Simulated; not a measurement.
# Zn4S4H4Mg2, PBEsol: a self-consistent calculation at fixed positions

Program: an electronic-structure code (development build), plane waves with its own PAW datasets. The cell is a stack of two films. It was generated, and needn't be a real material.

## Input

Lengths are in Å, energies in eV and positions fractional. Keys for the starting density, mixing and convergence are left out.

```yaml
crystal:
  lattice:
    - [11.988856, 0.030664, 0.059095]
    - [-0.297544, -3.459992, -0.024185]
    - [0.029251, 0.038413, 5.79107]
  atoms:
    - { symbol: Zn, position: [0.841822, 0.7333, 0.625627] }
    - { symbol: Zn, position: [0.36555, 0.501856, 0.283639] }
    - { symbol: Zn, position: [0.11887, 0.882473, 0.336737] }
    - { symbol: Zn, position: [0.624708, 0.144138, 0.225522] }
    - { symbol: S, position: [0.078554, 0.361882, 0.068316] }
    - { symbol: S, position: [0.546993, 0.604431, 0.415707] }
    - { symbol: S, position: [0.290057, 0.95438, 0.468712] }
    - { symbol: S, position: [0.801778, 0.22948, 0.361571] }
    - { symbol: H, position: [0.495972, 0.498908, 0.885339] }
    - { symbol: H, position: [0.942159, 0.000497, 0.849067] }
    - { symbol: H, position: [0.168249, 0.484769, 0.92664] }
    - { symbol: H, position: [0.718104, 0.989439, 0.947885] }
    - { symbol: Mg, position: [0.834277, 0.507438, 0.903309] }
    - { symbol: Mg, position: [0.131567, 0.987208, 0.757646] }
kpoints:
  mp_grid: { grid: [2, 5, 3], shift: [0.0, 0.5, 0.0] }
magnetization:
  spin_polarized: false
scf:
  occupations: { method: methfessel_paxton, width: 0.0186 }
  lower_state_search: "off"
hamiltonian:
  pseudopotentials: { kind: paw }
  xc: pbesol
basis:
  ecutwfc: 420
```

## Result

- Free energy: -20544.4147 eV per cell, -1467.4582 eV per atom (its zero depends on the PAW datasets)
- Energy extrapolated to zero smearing: -20544.4146 eV per cell
- Valence electrons: 96
- k-points at the start of the run: 16
- Spin: not polarised

Electrons near each atom are the smooth valence density's integral over a sphere (radii in Å: Zn 1.40, S 1.32, H 0.66, Mg 1.40). The spheres may overlap, only waves up to 11 Å⁻¹ are summed, and the values aren't ionic charges.

| Atom | Electrons |
|---|---|
| Zn 1 | 11.79 |
| Zn 2 | 11.47 |
| Zn 3 | 11.54 |
| Zn 4 | 11.50 |
| S 5 | 5.59 |
| S 6 | 5.37 |
| S 7 | 5.56 |
| S 8 | 5.37 |
| H 9 | 0.45 |
| H 10 | 0.60 |
| H 11 | 0.76 |
| H 12 | 0.57 |
| Mg 13 | 9.66 |
| Mg 14 | 9.14 |

Long-wave Fourier components of the smooth valence density, as its integral over the cell times exp(-iG·r), in electrons:

| h k l | d, Å | Re | Im |
|---|---|---|---|
| 1 0 0 | 11.942 | 10.4 | 1.95 |
| 2 0 0 | 5.971 | -10.7 | -3.98 |
| 0 0 1 | 5.790 | -11.1 | -15.7 |
| 1 0 1 | 5.228 | -4.85 | 24.5 |
| 1 0 -1 | 5.192 | 12.2 | -14.7 |
| 2 0 1 | 4.175 | -7.41 | -8.34 |
| 2 0 -1 | 4.139 | 15.0 | -0.23 |
| 3 0 0 | 3.981 | -18.2 | -9.60 |
| 0 1 0 | 3.459 | 1.38 | 6.29 |
| 1 -1 0 | 3.404 | 4.74 | -16.9 |
| 3 0 1 | 3.294 | 0.67 | -24.2 |
| 3 0 -1 | 3.267 | 5.18 | 20.9 |
| 1 1 0 | 3.247 | 12.1 | 2.47 |
| 2 -1 0 | 3.115 | 7.06 | -27.9 |

This state isn't known to be the ground state.
